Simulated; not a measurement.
# F6Nd2Cs2, PBE: a self-consistent calculation at fixed positions

Program: an electronic-structure code (development build), plane waves with its own PAW datasets. The cell is a known structure type with other elements put in, then strained and with its atoms displaced. It was generated, and needn't be a real material.

## Input

Lengths are in Å, energies in eV and positions fractional. Keys for the starting density, mixing and convergence are left out.

```yaml
crystal:
  lattice:
    - [0.00565, 4.747322, 4.594732]
    - [4.631397, 0.025617, 4.574765]
    - [4.669129, 4.765086, -0.012114]
  atoms:
    - { symbol: F, position: [0.755871, 0.249051, 0.243525] }
    - { symbol: F, position: [0.245705, 0.754681, 0.248534] }
    - { symbol: F, position: [0.265999, 0.744435, 0.741241] }
    - { symbol: F, position: [0.750454, 0.240673, 0.755878] }
    - { symbol: F, position: [0.250121, 0.257733, 0.742519] }
    - { symbol: F, position: [0.753726, 0.74761, 0.253813] }
    - { symbol: Nd, position: [0.993206, 2.0e-05, 0.009206] }
    - { symbol: Cs, position: [0.248865, 0.253079, 0.249445] }
    - { symbol: Cs, position: [0.743443, 0.756194, 0.745764] }
    - { symbol: Nd, position: [0.497603, 0.499276, 0.5057] }
kpoints:
  mp_grid: { grid: [4, 4, 4], shift: [0.0, 0.0, 0.5] }
magnetization:
  spin_polarized: false
scf:
  occupations: { method: fermi_dirac }
  lower_state_search: "off"
hamiltonian:
  pseudopotentials: { kind: paw }
  xc: pbe
basis:
  ecutwfc: 420
```

## Result

- Free energy: -30864.1777 eV per cell, -3086.4178 eV per atom (its zero depends on the PAW datasets)
- Energy extrapolated to zero smearing: -30863.4113 eV per cell
- Valence electrons: 88
- k-points at the start of the run: 32
- Spin: not polarised

Electrons near each atom are the smooth valence density's integral over a sphere (radii in Å: F 0.96, Nd 1.40, Cs 1.40). The spheres may overlap, only waves up to 11 Å⁻¹ are summed, and the values aren't ionic charges.

| Atom | Electrons |
|---|---|
| F 1 | 6.72 |
| F 2 | 6.71 |
| F 3 | 6.72 |
| F 4 | 6.71 |
| F 5 | 6.73 |
| F 6 | 6.73 |
| Nd 7 | 11.74 |
| Cs 8 | 6.70 |
| Cs 9 | 6.70 |
| Nd 10 | 11.74 |

Long-wave Fourier components of the smooth valence density, as its integral over the cell times exp(-iG·r), in electrons:

| h k l | d, Å | Re | Im |
|---|---|---|---|
| 0 0 1 | 5.406 | -0.41 | -0.25 |
| 1 1 1 | 5.387 | 0.48 | 0.01 |
| 1 0 0 | 5.379 | -0.29 | 0.32 |
| 0 1 0 | 5.348 | 0.09 | -0.04 |
| 1 0 1 | 4.743 | 21.7 | -1.05 |
| 0 1 1 | 4.647 | 21.6 | -1.65 |
| 1 1 0 | 4.591 | 21.5 | 0.75 |
| 1 1 2 | 3.335 | 10.7 | -1.36 |
| 1 -1 0 | 3.304 | 10.6 | 1.88 |
| 2 1 1 | 3.302 | 10.5 | -0.31 |
| 0 1 -1 | 3.296 | 10.5 | 0.10 |
| 1 0 -1 | 3.277 | 10.4 | 3.08 |
| 1 2 1 | 3.255 | 10.2 | 0.15 |
| 1 0 2 | 2.854 | -1.15 | -0.08 |

This state isn't known to be the ground state.
